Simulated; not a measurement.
# Ba2F12Cr2, PBE: a self-consistent calculation at fixed positions

Program: an electronic-structure code (development build), plane waves with its own PAW datasets. The cell is a slab in vacuum. It was generated, and needn't be a real material.

## Input

Lengths are in Å, energies in eV and positions fractional. Keys for the starting density, mixing and convergence are left out.

```yaml
crystal:
  lattice:
    - [6.806026, 0.0, 0.0]
    - [2.057495, 6.111439, 0.0]
    - [0.0, 0.0, 22.34820165]
  atoms:
    - { symbol: Ba, position: [0.396145, 0.389636, 0.39570731] }
    - { symbol: Ba, position: [0.969106, 0.048086, 0.52925668] }
    - { symbol: F, position: [0.089846, 0.126471, 0.4193963] }
    - { symbol: F, position: [0.763109, 0.7267, 0.54682627] }
    - { symbol: F, position: [0.031533, 0.633822, 0.45497783] }
    - { symbol: F, position: [0.624256, 0.299185, 0.58602891] }
    - { symbol: F, position: [0.63141, 0.026165, 0.44736913] }
    - { symbol: F, position: [0.278985, 0.621433, 0.59312827] }
    - { symbol: F, position: [0.673893, 0.689208, 0.3803438] }
    - { symbol: F, position: [0.305094, 0.33451, 0.51746586] }
    - { symbol: F, position: [0.768193, 0.440397, 0.48116593] }
    - { symbol: F, position: [0.364642, 0.014598, 0.6196562] }
    - { symbol: F, position: [0.435063, 0.782094, 0.48732328] }
    - { symbol: F, position: [0.054788, 0.410615, 0.60969934] }
    - { symbol: Cr, position: [0.695763, 0.734215, 0.47190731] }
    - { symbol: Cr, position: [0.314092, 0.348073, 0.60586594] }
kpoints:
  mp_grid: { grid: [3, 3, 1], shift: [0.5, 0.5, 0.0] }
magnetization:
  spin_polarized: false
scf:
  occupations: { method: fermi_dirac }
  lower_state_search: "off"
hamiltonian:
  pseudopotentials: { kind: paw }
  xc: pbe
efield:
  axis: 3
  dipole_correction: true
basis:
  ecutwfc: 420
```

## Result

- Free energy: -28362.5005 eV per cell, -1772.6563 eV per atom (its zero depends on the PAW datasets)
- Energy extrapolated to zero smearing: -28362.1479 eV per cell
- Valence electrons: 132
- k-points at the start of the run: 5
- Spin: not polarised

Electrons near each atom are the smooth valence density's integral over a sphere (radii in Å: Ba 1.40, F 0.96, Cr 1.40). The spheres may overlap, only waves up to 11 Å⁻¹ are summed, and the values aren't ionic charges.

| Atom | Electrons |
|---|---|
| Ba 1 | 7.23 |
| Ba 2 | 7.27 |
| F 3 | 6.62 |
| F 4 | 6.70 |
| F 5 | 6.63 |
| F 6 | 6.64 |
| F 7 | 6.70 |
| F 8 | 6.69 |
| F 9 | 6.62 |
| F 10 | 6.63 |
| F 11 | 6.70 |
| F 12 | 6.59 |
| F 13 | 6.69 |
| F 14 | 6.73 |
| Cr 15 | 14.96 |
| Cr 16 | 14.54 |

Long-wave Fourier components of the smooth valence density, as its integral over the cell times exp(-iG·r), in electrons:

| h k l | d, Å | Re | Im |
|---|---|---|---|
| 0 0 1 | 22.348 | -116 | 7.71 |
| 0 0 2 | 11.174 | 75.8 | -10.9 |
| 0 0 3 | 7.449 | -28.3 | 7.00 |
| 1 0 0 | 6.450 | -13.9 | -1.40 |
| 1 0 1 | 6.197 | 26.0 | -2.82 |
| 1 0 -1 | 6.197 | -3.99 | -1.65 |
| 0 1 0 | 6.111 | -17.3 | -0.10 |
| 0 1 1 | 5.895 | 25.4 | -6.22 |
| 0 1 -1 | 5.895 | 3.13 | 1.45 |
| 0 0 4 | 5.587 | -7.90 | 3.09 |
| 1 0 2 | 5.586 | -26.9 | 12.5 |
| 1 0 -2 | 5.586 | 18.9 | 9.85 |
| 1 1 0 | 5.374 | -26.3 | 2.74 |
| 0 1 2 | 5.362 | -24.1 | 15.9 |

This state isn't known to be the ground state.
